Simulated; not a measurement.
# I4Os, r2SCAN: a self-consistent calculation at fixed positions

Program: an electronic-structure code (development build), plane waves with its own PAW datasets. The cell is a known structure type with other elements put in, then strained and with its atoms displaced. It was generated, and needn't be a real material.

## Input

Lengths are in Å, energies in eV and positions fractional. Keys for the starting density, mixing and convergence are left out.

```yaml
crystal:
  lattice:
    - [4.573152, 4.789941, -0.022543]
    - [4.55039, -4.768265, 0.031046]
    - [-0.003818, 0.022914, -4.125135]
  atoms:
    - { symbol: I, position: [0.224415, 0.817577, 0.546963] }
    - { symbol: I, position: [0.795174, 0.197739, 0.476508] }
    - { symbol: Os, position: [0.00684, 0.002509, 0.982124] }
    - { symbol: I, position: [0.301128, 0.303686, 0.013803] }
    - { symbol: I, position: [0.726435, 0.72639, 0.010413] }
kpoints:
  mp_grid: { grid: [3, 3, 5], shift: [0.0, 0.5, 0.0] }
magnetization:
  spin_polarized: false
scf:
  occupations: { method: fermi_dirac, width: 0.1189 }
  lower_state_search: "off"
hamiltonian:
  pseudopotentials: { kind: paw }
  xc: r2scan
basis:
  ecutwfc: 500
```

## Result

- Free energy: -41508.8294 eV per cell, -8301.7659 eV per atom (its zero depends on the PAW datasets)
- Energy extrapolated to zero smearing: -41508.7000 eV per cell
- Valence electrons: 84
- k-points at the start of the run: 23
- Spin: not polarised

Electrons near each atom are the smooth valence density's integral over a sphere (radii in Å: I 1.40, Os 1.40). The spheres may overlap, only waves up to 11 Å⁻¹ are summed, and the values aren't ionic charges.

| Atom | Electrons |
|---|---|
| I 1 | 15.05 |
| I 2 | 15.03 |
| Os 3 | 14.63 |
| I 4 | 15.05 |
| I 5 | 15.10 |

Long-wave Fourier components of the smooth valence density, as its integral over the cell times exp(-iG·r), in electrons:

| h k l | d, Å | Re | Im |
|---|---|---|---|
| 1 0 0 | 6.615 | 13.7 | -0.43 |
| 0 1 0 | 6.584 | 17.8 | -0.11 |
| 1 -1 0 | 4.779 | 17.2 | 0.17 |
| 1 1 0 | 4.562 | 14.8 | 0.72 |
| 0 0 1 | 4.125 | 12.1 | 1.23 |
| 1 0 1 | 3.510 | 4.90 | 1.61 |
| 0 1 -1 | 3.510 | 1.58 | -1.32 |
| 1 0 -1 | 3.490 | -4.52 | -1.68 |
| 0 1 1 | 3.481 | -7.94 | 3.53 |
| 2 0 0 | 3.308 | -28.8 | 4.93 |
| 0 2 0 | 3.292 | -24.7 | 4.85 |
| 1 -1 1 | 3.140 | 49.7 | -2.31 |
| 1 -1 -1 | 3.106 | 44.0 | 1.27 |
| 1 1 -1 | 3.062 | -29.6 | 1.08 |

This state isn't known to be the ground state.
